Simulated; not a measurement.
# Br6Cr2Cs, a composed functional: a self-consistent calculation at fixed positions

Program: an electronic-structure code (development build), plane waves with its own PAW datasets. The cell is a crystal's, with a point defect. It was generated, and needn't be a real material.

## Input

Lengths are in Å, energies in eV and positions fractional. Keys for the starting density, mixing and convergence are left out.

```yaml
crystal:
  lattice:
    - [3.696947, 6.561204, 0.133273]
    - [-3.550143, 6.476447, -0.064279]
    - [0.169383, 0.034153, 6.294829]
  atoms:
    - { symbol: Br, position: [0.179944, 0.689135, 0.294108] }
    - { symbol: Br, position: [0.31785, 0.84657, 0.747477] }
    - { symbol: Br, position: [0.157753, 0.164522, 0.253559] }
    - { symbol: Br, position: [0.873694, 0.277729, 0.775436] }
    - { symbol: Br, position: [0.686974, 0.169512, 0.27761] }
    - { symbol: Br, position: [0.833403, 0.792979, 0.785974] }
    - { symbol: Cr, position: [0.982603, 0.012324, 0.013421] }
    - { symbol: Cr, position: [0.983445, 0.003616, 0.506988] }
    - { symbol: Cs, position: [0.383113, 0.299791, 0.78092] }
kpoints:
  mp_grid: { grid: [2, 2, 2], shift: [0, 0, 0] }
magnetization:
  spin_polarized: false
scf:
  occupations: { method: fermi_dirac, width: 0.108 }
hamiltonian:
  pseudopotentials: { kind: paw }
  xc:
    exchange: pbe
    correlation: pbe
    exx: [{ coeff: 0.324, omega: 0.518 }, { coeff: 0.083 }]
total_charge: -2
basis:
  ecutwfc: 420
```

## Result

The hybrid ran on the mesh above. Its free energy and density were then corrected to a 3×3×3 mesh, by adding the change that a PBE run showed between the two meshes.

- Free energy: -29137.9113 eV per cell, -3237.5457 eV per atom (its zero depends on the PAW datasets)
- Valence electrons: 81
- k-points at the start of the run: 8
- Spin: not polarised

Electrons near each atom are the smooth valence density's integral over a sphere (radii in Å: Br 1.40, Cr 1.40, Cs 1.40). The spheres may overlap, only waves up to 11 Å⁻¹ are summed, and the values aren't ionic charges.

| Atom | Electrons |
|---|---|
| Br 1 | 6.27 |
| Br 2 | 6.20 |
| Br 3 | 6.20 |
| Br 4 | 6.40 |
| Br 5 | 6.30 |
| Br 6 | 6.15 |
| Cr 7 | 13.38 |
| Cr 8 | 13.45 |
| Cs 9 | 6.73 |

Long-wave Fourier components of the smooth valence density, as its integral over the cell times exp(-iG·r), in electrons:

| h k l | d, Å | Re | Im |
|---|---|---|---|
| 1 1 0 | 6.517 | 29.8 | 5.60 |
| 1 0 0 | 6.389 | 28.1 | -2.68 |
| 0 0 1 | 6.288 | 0.68 | 6.12 |
| 0 1 0 | 6.268 | 30.5 | -7.56 |
| 1 0 1 | 4.604 | -3.48 | -2.00 |
| 1 1 1 | 4.547 | 0.56 | -5.58 |
| 0 1 -1 | 4.535 | 2.77 | 0.12 |
| 1 1 -1 | 4.503 | -4.84 | 3.62 |
| 1 0 -1 | 4.369 | 3.40 | 4.73 |
| 0 1 1 | 4.349 | -3.10 | -3.54 |
| 2 1 0 | 3.763 | 16.8 | -0.92 |
| 1 2 0 | 3.689 | 18.3 | -2.90 |
| 1 -1 0 | 3.619 | 16.9 | 2.17 |
| 2 1 1 | 3.282 | 2.92 | 2.15 |

This state isn't known to be the ground state.
